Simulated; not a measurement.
# Ti6Al2, r2SCAN: a self-consistent calculation at fixed positions

Program: an electronic-structure code (development build), plane waves with its own PAW datasets. The cell is strained, with displaced atoms. It was generated, and needn't be a real material.

## Input

Lengths are in Å, energies in eV and positions fractional. Keys for the starting density, mixing and convergence are left out.

```yaml
crystal:
  lattice:
    - [2.92894, 5.177744, -0.034293]
    - [-2.849706, 5.131998, 0.00205]
    - [-0.029407, -0.015063, 4.731246]
  atoms:
    - { symbol: Ti, position: [0.861358, 0.335915, 0.319037] }
    - { symbol: Ti, position: [0.718589, 0.163343, 0.73525] }
    - { symbol: Ti, position: [0.845484, 0.810002, 0.262569] }
    - { symbol: Ti, position: [0.168263, 0.633896, 0.709804] }
    - { symbol: Ti, position: [0.263364, 0.898478, 0.2468] }
    - { symbol: Ti, position: [0.137972, 0.20494, 0.754924] }
    - { symbol: Al, position: [0.317816, 0.34093, 0.266402] }
    - { symbol: Al, position: [0.63111, 0.678677, 0.710784] }
kpoints:
  mp_grid: { grid: [4, 4, 4], shift: [0.5, 0.5, 0.0] }
magnetization:
  spin_polarized: false
scf:
  occupations: { method: fermi_dirac, width: 0.0117 }
  lower_state_search: "off"
hamiltonian:
  pseudopotentials: { kind: paw }
  xc: r2scan
basis:
  ecutwfc: 500
```

## Result

- Free energy: -16107.2011 eV per cell, -2013.4001 eV per atom (its zero depends on the PAW datasets)
- Energy extrapolated to zero smearing: -16107.1995 eV per cell
- Valence electrons: 78
- k-points at the start of the run: 32
- Spin: not polarised

Electrons near each atom are the smooth valence density's integral over a sphere (radii in Å: Ti 1.40, Al 1.40). The spheres may overlap, only waves up to 11 Å⁻¹ are summed, and the values aren't ionic charges.

| Atom | Electrons |
|---|---|
| Ti 1 | 11.17 |
| Ti 2 | 10.87 |
| Ti 3 | 10.87 |
| Ti 4 | 10.93 |
| Ti 5 | 10.91 |
| Ti 6 | 11.06 |
| Al 7 | 2.26 |
| Al 8 | 2.21 |

Long-wave Fourier components of the smooth valence density, as its integral over the cell times exp(-iG·r), in electrons:

| h k l | d, Å | Re | Im |
|---|---|---|---|
| 1 1 0 | 5.154 | 6.31 | -1.99 |
| 1 0 0 | 5.074 | 18.6 | -0.93 |
| 0 1 0 | 5.007 | 6.03 | -3.93 |
| 0 0 1 | 4.731 | -8.28 | 0.54 |
| 1 1 -1 | 3.496 | 9.85 | -1.99 |
| 1 0 -1 | 3.485 | -11.0 | -1.23 |
| 1 1 1 | 3.475 | -13.6 | 2.12 |
| 0 1 1 | 3.452 | 16.2 | -3.17 |
| 1 0 1 | 3.436 | 4.70 | -3.90 |
| 0 1 -1 | 3.425 | -10.4 | 5.57 |
| 2 1 0 | 2.974 | -11.7 | -0.83 |
| 1 2 0 | 2.933 | -13.0 | -5.34 |
| 1 -1 0 | 2.889 | -10.8 | 1.28 |
| 2 2 0 | 2.577 | -17.5 | 0.45 |

This state isn't known to be the ground state.
